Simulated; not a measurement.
# S8Ir2P2Na2, r2SCAN: a self-consistent calculation at fixed positions

Program: an electronic-structure code (development build), plane waves with its own PAW datasets. The cell is a known structure type with other elements put in, at an estimated volume. It was generated, and needn't be a real material.

## Input

Lengths are in Å, energies in eV and positions fractional. Keys for the starting density, mixing and convergence are left out.

```yaml
crystal:
  lattice:
    - [0.0, 7.422392, 0.0]
    - [7.422392, 0.0, 0.0]
    - [3.711196, 3.711196, -6.211635]
  atoms:
    - { symbol: S, position: [0.29176, 0.491, 0.71724] }
    - { symbol: S, position: [0.491, 0.991, 0.71724] }
    - { symbol: S, position: [0.991, 0.79176, 0.71724] }
    - { symbol: S, position: [0.79176, 0.29176, 0.71724] }
    - { symbol: S, position: [0.20824, 0.70824, 0.28276] }
    - { symbol: S, position: [0.009, 0.20824, 0.28276] }
    - { symbol: S, position: [0.509, 0.009, 0.28276] }
    - { symbol: S, position: [0.70824, 0.509, 0.28276] }
    - { symbol: Ir, position: [0.0, 0.5, 0.0] }
    - { symbol: Ir, position: [0.5, 0.0, 0.0] }
    - { symbol: P, position: [0.25, 0.75, 0.5] }
    - { symbol: P, position: [0.75, 0.25, 0.5] }
    - { symbol: Na, position: [0.25, 0.25, 0.5] }
    - { symbol: Na, position: [0.75, 0.75, 0.5] }
kpoints:
  mp_grid: { grid: [3, 3, 3], shift: [0.0, 0.0, 0.5] }
magnetization:
  spin_polarized: false
scf:
  occupations: { method: fermi_dirac, width: 0.0242 }
  lower_state_search: "off"
hamiltonian:
  pseudopotentials: { kind: paw }
  xc: r2scan
basis:
  ecutwfc: 500
```

## Result

- Free energy: -35645.6838 eV per cell, -2546.1203 eV per atom (its zero depends on the PAW datasets)
- Energy extrapolated to zero smearing: -35645.6636 eV per cell
- Valence electrons: 110
- k-points at the start of the run: 6
- Spin: not polarised

Electrons near each atom are the smooth valence density's integral over a sphere (radii in Å: S 1.32, Ir 1.40, P 1.39, Na 1.40). The spheres may overlap, only waves up to 11 Å⁻¹ are summed, and the values aren't ionic charges.

| Atom | Electrons |
|---|---|
| S 1 | 5.49 |
| S 2 | 5.49 |
| S 3 | 5.49 |
| S 4 | 5.49 |
| S 5 | 5.49 |
| S 6 | 5.49 |
| S 7 | 5.49 |
| S 8 | 5.49 |
| Ir 9 | 16.01 |
| Ir 10 | 16.01 |
| P 11 | 5.45 |
| P 12 | 5.45 |
| Na 13 | 8.15 |
| Na 14 | 8.15 |

Long-wave Fourier components of the smooth valence density, as its integral over the cell times exp(-iG·r), in electrons:

| h k l | d, Å | Re | Im |
|---|---|---|---|
| 0 0 1 | 6.212 | -2.08 | 0.00 |
| 1 1 1 | 5.248 | -31.9 | 0.00 |
| 1 -1 0 | 5.248 | -31.9 | 0.00 |
| 1 1 0 | 4.009 | -32.1 | 0.00 |
| 1 1 2 | 4.009 | -32.1 | 0.00 |
| 1 -1 1 | 4.009 | -32.1 | 0.00 |
| 1 -1 -1 | 4.009 | -32.1 | 0.00 |
| 0 2 1 | 3.711 | 34.0 | 0.00 |
| 2 0 1 | 3.711 | 34.0 | 0.00 |
| 1 2 1 | 3.207 | 10.9 | 0.00 |
| 1 2 2 | 3.207 | 10.9 | 0.00 |
| 1 -2 0 | 3.207 | -10.9 | 0.00 |
| 1 -2 -1 | 3.207 | -10.9 | 0.00 |
| 2 1 1 | 3.207 | -10.9 | 0.00 |

This state isn't known to be the ground state.
